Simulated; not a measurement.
# SrGe2Au2, PBE: a self-consistent calculation at fixed positions

Program: an electronic-structure code (development build), plane waves with its own PAW datasets. The cell matches entry 7209408 of the Crystallography Open Database, at 1.043 times its volume per atom.

## Input

Lengths are in Å, energies in eV and positions fractional. Keys for the starting density, mixing and convergence are left out.

```yaml
crystal:
  lattice:
    - [0.0, 4.573345, 0.0]
    - [4.573345, 0.0, 0.0]
    - [2.286672, 2.286672, -5.247685]
  atoms:
    - { symbol: Sr, position: [0.0, 0.0, 0.0] }
    - { symbol: Ge, position: [0.381, 0.381, 0.238] }
    - { symbol: Ge, position: [0.619, 0.619, 0.762] }
    - { symbol: Au, position: [0.75, 0.25, 0.5] }
    - { symbol: Au, position: [0.25, 0.75, 0.5] }
kpoints:
  mp_grid: { grid: [4, 4, 4], shift: [0.0, 0.0, 0.0] }
magnetization:
  spin_polarized: false
scf:
  occupations: { method: fermi_dirac }
  lower_state_search: "off"
hamiltonian:
  pseudopotentials: { kind: paw }
  xc: pbe
basis:
  ecutwfc: 420
```

## Result

- Free energy: -38435.3771 eV per cell, -7687.0754 eV per atom (its zero depends on the PAW datasets)
- Energy extrapolated to zero smearing: -38435.3437 eV per cell
- Valence electrons: 76
- k-points at the start of the run: 13
- Spin: not polarised

Electrons near each atom are the smooth valence density's integral over a sphere (radii in Å: Sr 1.40, Ge 1.40, Au 1.40). The spheres may overlap, only waves up to 11 Å⁻¹ are summed, and the values aren't ionic charges.

| Atom | Electrons |
|---|---|
| Sr 1 | 7.98 |
| Ge 2 | 12.99 |
| Ge 3 | 12.99 |
| Au 4 | 17.88 |
| Au 5 | 17.88 |

Long-wave Fourier components of the smooth valence density, as its integral over the cell times exp(-iG·r), in electrons:

| h k l | d, Å | Re | Im |
|---|---|---|---|
| 0 0 1 | 5.248 | -22.9 | 0.00 |
| 0 1 0 | 4.193 | -10.2 | 0.00 |
| 0 1 1 | 4.193 | -10.2 | 0.00 |
| 1 0 0 | 4.193 | -10.2 | 0.00 |
| 1 0 1 | 4.193 | -10.2 | 0.00 |
| 1 1 1 | 3.234 | 0.15 | 0.00 |
| 1 -1 0 | 3.234 | 0.15 | 0.00 |
| 0 1 -1 | 2.779 | 15.6 | 0.00 |
| 1 0 -1 | 2.779 | 15.6 | 0.00 |
| 0 1 2 | 2.779 | 15.6 | 0.00 |
| 1 0 2 | 2.779 | 15.6 | 0.00 |
| 1 1 0 | 2.753 | 27.1 | 0.00 |
| 1 1 2 | 2.753 | 27.1 | 0.00 |
| 1 -1 1 | 2.753 | 27.1 | 0.00 |

This state isn't known to be the ground state.
